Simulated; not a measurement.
# La4P4, r2SCAN: a self-consistent calculation at fixed positions

Program: an electronic-structure code (development build), plane waves with its own PAW datasets. The cell is strained, with displaced atoms. It was generated, and needn't be a real material.

## Input

Lengths are in Å, energies in eV and positions fractional. Keys for the starting density, mixing and convergence are left out.

```yaml
crystal:
  lattice:
    - [-6.03222, 0.00273, 0.005066]
    - [-0.005066, 0.010443, 6.032107]
    - [3.010847, 6.036401, 3.023963]
  atoms:
    - { symbol: La, position: [0.040463, 0.085694, 0.02397] }
    - { symbol: La, position: [0.590271, 0.500308, 0.011285] }
    - { symbol: La, position: [0.702989, 0.774992, 0.491676] }
    - { symbol: La, position: [0.326941, 0.26878, 0.493785] }
    - { symbol: P, position: [0.691828, 0.271661, 0.443306] }
    - { symbol: P, position: [0.253756, 0.657083, 0.509619] }
    - { symbol: P, position: [0.935494, 0.54436, 0.9237] }
    - { symbol: P, position: [0.440977, 0.052268, 0.997511] }
kpoints:
  mp_grid: { grid: [4, 4, 3], shift: [0.5, 0.5, 0.0] }
magnetization:
  spin_polarized: false
scf:
  occupations: { method: fermi_dirac }
  lower_state_search: "off"
hamiltonian:
  pseudopotentials: { kind: paw }
  xc: r2scan
basis:
  ecutwfc: 500
```

## Result

- Free energy: -28103.2321 eV per cell, -3512.9040 eV per atom (its zero depends on the PAW datasets)
- Energy extrapolated to zero smearing: -28103.2313 eV per cell
- Valence electrons: 64
- k-points at the start of the run: 24
- Spin: not polarised

Electrons near each atom are the smooth valence density's integral over a sphere (radii in Å: La 1.40, P 1.39). The spheres may overlap, only waves up to 11 Å⁻¹ are summed, and the values aren't ionic charges.

| Atom | Electrons |
|---|---|
| La 1 | 8.36 |
| La 2 | 8.41 |
| La 3 | 8.28 |
| La 4 | 8.52 |
| P 5 | 4.87 |
| P 6 | 4.71 |
| P 7 | 4.98 |
| P 8 | 4.67 |

Long-wave Fourier components of the smooth valence density, as its integral over the cell times exp(-iG·r), in electrons:

| h k l | d, Å | Re | Im |
|---|---|---|---|
| 0 0 1 | 6.032 | -0.32 | -1.78 |
| 0 1 1 | 5.403 | -0.92 | -5.86 |
| 1 0 0 | 5.397 | -6.49 | 2.57 |
| 1 0 -1 | 5.394 | 6.70 | 0.40 |
| 0 1 0 | 5.388 | -3.61 | -4.81 |
| 1 1 0 | 4.269 | -2.25 | -3.33 |
| 1 -1 -1 | 4.262 | -0.11 | -4.38 |
| 1 1 1 | 3.490 | 7.38 | -13.2 |
| 1 -1 -2 | 3.484 | 9.05 | 1.12 |
| 1 1 -1 | 3.480 | 8.03 | -8.41 |
| 1 -1 0 | 3.478 | 10.2 | -3.92 |
| 0 1 2 | 3.352 | -0.79 | -5.16 |
| 1 0 1 | 3.348 | 5.35 | 2.50 |
| 1 0 -2 | 3.345 | -2.22 | 0.62 |

This state isn't known to be the ground state.
